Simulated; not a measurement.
# Au3Se4Nb, PBE: a self-consistent calculation at fixed positions

Program: an electronic-structure code (development build), plane waves with its own PAW datasets. The cell is a crystal's, with a point defect. It was generated, and needn't be a real material.

## Input

Lengths are in Å, energies in eV and positions fractional. Keys for the starting density, mixing and convergence are left out.

```yaml
crystal:
  lattice:
    - [5.738506, -0.003821, -0.019811]
    - [-0.003821, 5.763455, -0.000454]
    - [-0.019811, -0.000454, 5.695119]
  atoms:
    - { symbol: Au, position: [0.00604, 0.478031, 0.505707] }
    - { symbol: Au, position: [0.52565, 0.964729, 0.492561] }
    - { symbol: Se, position: [0.48618, 0.473499, 0.998403] }
    - { symbol: Nb, position: [0.461786, 0.496042, 0.511612] }
    - { symbol: Se, position: [0.222901, 0.2563, 0.261393] }
    - { symbol: Se, position: [0.211449, 0.748511, 0.766484] }
    - { symbol: Au, position: [0.762888, 0.750097, 0.25816] }
    - { symbol: Se, position: [0.736319, 0.238038, 0.735839] }
kpoints:
  mp_grid: { grid: [3, 3, 3], shift: [0.5, 0.5, 0.5] }
magnetization:
  spin_polarized: false
scf:
  occupations: { method: methfessel_paxton, width: 0.0182 }
  lower_state_search: "off"
hamiltonian:
  pseudopotentials: { kind: paw }
  xc: pbe
total_charge: 1
basis:
  ecutwfc: 420
```

## Result

- Free energy: -65884.3720 eV per cell, -8235.5465 eV per atom (its zero depends on the PAW datasets)
- Energy extrapolated to zero smearing: -65884.3719 eV per cell
- Valence electrons: 133
- k-points at the start of the run: 14
- Spin: not polarised

Electrons near each atom are the smooth valence density's integral over a sphere (radii in Å: Au 1.40, Se 1.40, Nb 1.40). The spheres may overlap, only waves up to 11 Å⁻¹ are summed, and the values aren't ionic charges.

| Atom | Electrons |
|---|---|
| Au 1 | 18.26 |
| Au 2 | 18.15 |
| Se 3 | 15.02 |
| Nb 4 | 11.54 |
| Se 5 | 15.30 |
| Se 6 | 15.06 |
| Au 7 | 18.10 |
| Se 8 | 15.22 |

Long-wave Fourier components of the smooth valence density, as its integral over the cell times exp(-iG·r), in electrons:

| h k l | d, Å | Re | Im |
|---|---|---|---|
| 0 1 0 | 5.763 | -24.3 | 1.17 |
| 1 0 0 | 5.738 | -18.2 | 1.10 |
| 0 0 1 | 5.695 | -30.9 | -1.64 |
| 1 -1 0 | 4.069 | -4.57 | 7.25 |
| 1 1 0 | 4.064 | -10.1 | 7.84 |
| 1 0 -1 | 4.056 | -5.89 | -2.14 |
| 0 1 -1 | 4.051 | -5.50 | 0.06 |
| 0 1 1 | 4.051 | -1.55 | -1.14 |
| 1 0 1 | 4.028 | -2.19 | -3.93 |
| 1 -1 -1 | 3.318 | 22.5 | 35.7 |
| 1 1 -1 | 3.316 | 36.1 | -44.1 |
| 1 -1 1 | 3.303 | 30.7 | -55.3 |
| 1 1 1 | 3.300 | 25.3 | 50.0 |
| 0 2 0 | 2.882 | -5.47 | 10.8 |

This state isn't known to be the ground state.
